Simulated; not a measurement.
# Li4H4Rh, PBE: a self-consistent calculation at fixed positions

Program: an electronic-structure code (development build), plane waves with its own PAW datasets. The cell matches entry 4344313 of the Crystallography Open Database, at 1.043 times its volume per atom.

## Input

Lengths are in Å, energies in eV and positions fractional. Keys for the starting density, mixing and convergence are left out.

```yaml
crystal:
  lattice:
    - [0.0, 0.0, 4.171121]
    - [3.213781, -3.213781, 2.085561]
    - [3.213781, 3.213781, -2.085561]
  atoms:
    - { symbol: Li, position: [0.211, 0.184, 0.606] }
    - { symbol: Li, position: [0.395, 0.394, 0.184] }
    - { symbol: Li, position: [0.789, 0.816, 0.394] }
    - { symbol: Li, position: [0.605, 0.606, 0.816] }
    - { symbol: H, position: [0.292, 0.774, 0.358] }
    - { symbol: H, position: [0.066, 0.642, 0.774] }
    - { symbol: H, position: [0.708, 0.226, 0.642] }
    - { symbol: H, position: [0.934, 0.358, 0.226] }
    - { symbol: Rh, position: [0.0, 0.0, 0.0] }
kpoints:
  mp_grid: { grid: [5, 4, 4], shift: [0.0, 0.0, 0.0] }
magnetization:
  spin_polarized: false
scf:
  occupations: { method: fermi_dirac }
  lower_state_search: "off"
hamiltonian:
  pseudopotentials: { kind: paw }
  xc: pbe
basis:
  ecutwfc: 420
```

## Result

- Free energy: -7288.2855 eV per cell, -809.8095 eV per atom (its zero depends on the PAW datasets)
- Energy extrapolated to zero smearing: -7288.2611 eV per cell
- Valence electrons: 33
- k-points at the start of the run: 42
- Spin: not polarised

Electrons near each atom are the smooth valence density's integral over a sphere (radii in Å: Li 1.40, H 0.66, Rh 1.40). The spheres may overlap, only waves up to 11 Å⁻¹ are summed, and the values aren't ionic charges.

| Atom | Electrons |
|---|---|
| Li 1 | 2.79 |
| Li 2 | 2.79 |
| Li 3 | 2.79 |
| Li 4 | 2.79 |
| H 5 | 0.64 |
| H 6 | 0.64 |
| H 7 | 0.64 |
| H 8 | 0.64 |
| Rh 9 | 16.15 |

Long-wave Fourier components of the smooth valence density, as its integral over the cell times exp(-iG·r), in electrons:

| h k l | d, Å | Re | Im |
|---|---|---|---|
| 0 0 1 | 4.545 | 11.3 | 0.00 |
| 0 1 0 | 4.545 | 11.3 | 0.00 |
| 1 0 0 | 3.499 | 10.8 | 0.00 |
| 1 0 -1 | 3.499 | 10.8 | 0.00 |
| 1 1 0 | 3.499 | 10.8 | 0.00 |
| 1 1 -1 | 3.499 | 10.8 | 0.00 |
| 0 1 1 | 3.214 | 8.63 | 0.00 |
| 0 1 -1 | 3.214 | 8.63 | 0.00 |
| 1 2 0 | 2.367 | 6.69 | 0.00 |
| 1 0 -2 | 2.367 | 12.7 | 0.00 |
| 1 1 1 | 2.367 | 12.7 | 0.00 |
| 1 2 -1 | 2.367 | 12.7 | 0.00 |
| 1 -1 -1 | 2.367 | 6.69 | 0.00 |
| 1 0 1 | 2.367 | 6.69 | 0.00 |

This state isn't known to be the ground state.
